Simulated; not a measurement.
# Ge2Zn2C4, r2SCAN: a self-consistent calculation at fixed positions

Program: an electronic-structure code (development build), plane waves with its own PAW datasets. The cell is disordered. It was generated, and needn't be a real material.

## Input

Lengths are in Å, energies in eV and positions fractional. Keys for the starting density, mixing and convergence are left out.

```yaml
crystal:
  lattice:
    - [5.259702, 0.495856, -0.431982]
    - [-0.346122, 5.227725, -0.327294]
    - [1.159659, 0.717533, 4.335048]
  atoms:
    - { symbol: Ge, position: [0.473863, 0.582973, 0.77112] }
    - { symbol: Ge, position: [0.210235, 0.855736, 0.240849] }
    - { symbol: Zn, position: [0.853629, 0.966527, 0.756439] }
    - { symbol: Zn, position: [0.790842, 0.555792, 0.204757] }
    - { symbol: C, position: [0.133198, 0.265329, 0.956896] }
    - { symbol: C, position: [0.528165, 0.198851, 0.110754] }
    - { symbol: C, position: [0.241481, 0.398008, 0.41587] }
    - { symbol: C, position: [0.389935, 0.057292, 0.629041] }
kpoints:
  mp_grid: { grid: [4, 4, 4], shift: [0.0, 0.0, 0.0] }
magnetization:
  spin_polarized: false
scf:
  occupations: { method: gaussian, width: 0.219 }
  lower_state_search: "off"
hamiltonian:
  pseudopotentials: { kind: paw }
  xc: r2scan
basis:
  ecutwfc: 500
```

## Result

- Free energy: -16245.0446 eV per cell, -2030.6306 eV per atom (its zero depends on the PAW datasets)
- Energy extrapolated to zero smearing: -16245.0022 eV per cell
- Valence electrons: 68
- k-points at the start of the run: 36
- Spin: not polarised

Electrons near each atom are the smooth valence density's integral over a sphere (radii in Å: Ge 1.40, Zn 1.40, C 1.06). The spheres may overlap, only waves up to 11 Å⁻¹ are summed, and the values aren't ionic charges.

| Atom | Electrons |
|---|---|
| Ge 1 | 12.64 |
| Ge 2 | 12.66 |
| Zn 3 | 10.90 |
| Zn 4 | 10.96 |
| C 5 | 3.19 |
| C 6 | 3.19 |
| C 7 | 3.16 |
| C 8 | 3.17 |

Long-wave Fourier components of the smooth valence density, as its integral over the cell times exp(-iG·r), in electrons:

| h k l | d, Å | Re | Im |
|---|---|---|---|
| 0 1 0 | 5.231 | -1.45 | 11.8 |
| 1 0 0 | 5.203 | -3.32 | -2.48 |
| 0 0 1 | 4.449 | 5.94 | -0.17 |
| 1 0 1 | 3.748 | -5.97 | -5.16 |
| 1 1 0 | 3.722 | 11.5 | -4.98 |
| 1 -1 0 | 3.657 | 10.2 | -5.29 |
| 0 1 1 | 3.524 | 0.78 | 3.55 |
| 0 1 -1 | 3.268 | -5.32 | -3.95 |
| 1 1 1 | 3.164 | -10.5 | 4.40 |
| 1 0 -1 | 3.105 | 6.64 | 11.9 |
| 1 -1 1 | 2.941 | -24.7 | 16.4 |
| 1 -1 -1 | 2.721 | 26.3 | -19.2 |
| 1 1 -1 | 2.622 | 12.0 | -9.33 |
| 0 2 0 | 2.616 | 14.1 | -1.08 |

This state isn't known to be the ground state.
